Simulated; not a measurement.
# Te2SbAg, a composed functional: a self-consistent calculation at fixed positions

Program: an electronic-structure code (development build), plane waves with its own PAW datasets. The cell is a slab in vacuum. It was generated, and needn't be a real material.

## Input

Lengths are in Å, energies in eV and positions fractional. Keys for the starting density, mixing and convergence are left out.

```yaml
crystal:
  lattice:
    - [4.501557, 0.0, 0.0]
    - [-0.46122, 7.681039, 0.0]
    - [0.0, 0.0, 18.92362211]
  atoms:
    - { symbol: Te, position: [0.965652, 0.921701, 0.4585265] }
    - { symbol: Te, position: [0.480186, 0.41196, 0.44917405] }
    - { symbol: Sb, position: [0.001259, 0.250348, 0.55082595] }
    - { symbol: Ag, position: [0.488415, 0.756221, 0.54906563] }
kpoints:
  mp_grid: { grid: [4, 3, 1], shift: [0.5, 0.5, 0.0] }
magnetization:
  spin_polarized: false
scf:
  occupations: { method: fermi_dirac }
  lower_state_search: "off"
hamiltonian:
  pseudopotentials: { kind: paw }
  xc: { exchange: { slater: 0.72, rpw86: 0.28 }, correlation: lyp }
efield:
  axis: 3
  dipole_correction: true
  amplitude: 0.181
basis:
  ecutwfc: 420
```

## Result

- Free energy: -27484.5575 eV per cell, -6871.1394 eV per atom (its zero depends on the PAW datasets)
- Energy extrapolated to zero smearing: -27484.5333 eV per cell
- Valence electrons: 66
- k-points at the start of the run: 6
- Spin: not polarised

Electrons near each atom are the smooth valence density's integral over a sphere (radii in Å: Te 1.40, Sb 1.40, Ag 1.40). The spheres may overlap, only waves up to 11 Å⁻¹ are summed, and the values aren't ionic charges.

| Atom | Electrons |
|---|---|
| Te 1 | 13.91 |
| Te 2 | 13.89 |
| Sb 3 | 12.79 |
| Ag 4 | 17.79 |

Long-wave Fourier components of the smooth valence density, as its integral over the cell times exp(-iG·r), in electrons:

| h k l | d, Å | Re | Im |
|---|---|---|---|
| 0 0 1 | 18.924 | -62.1 | 1.23 |
| 0 0 2 | 9.462 | 51.2 | -2.30 |
| 0 1 0 | 7.681 | 1.21 | 3.44 |
| 0 1 1 | 7.117 | -3.11 | -2.75 |
| 0 1 -1 | 7.117 | 0.45 | -4.21 |
| 0 0 3 | 6.308 | -35.8 | 3.05 |
| 0 1 2 | 5.963 | 4.99 | 2.28 |
| 0 1 -2 | 5.963 | -1.67 | 4.75 |
| 0 1 3 | 4.875 | -6.51 | -2.01 |
| 0 1 -3 | 4.875 | 2.36 | -4.76 |
| 0 0 4 | 4.731 | 18.8 | -3.35 |
| 1 0 0 | 4.494 | -4.42 | -0.12 |
| 1 0 1 | 4.372 | 4.58 | -0.29 |
| 1 0 -1 | 4.372 | 3.50 | 0.44 |

This state isn't known to be the ground state.
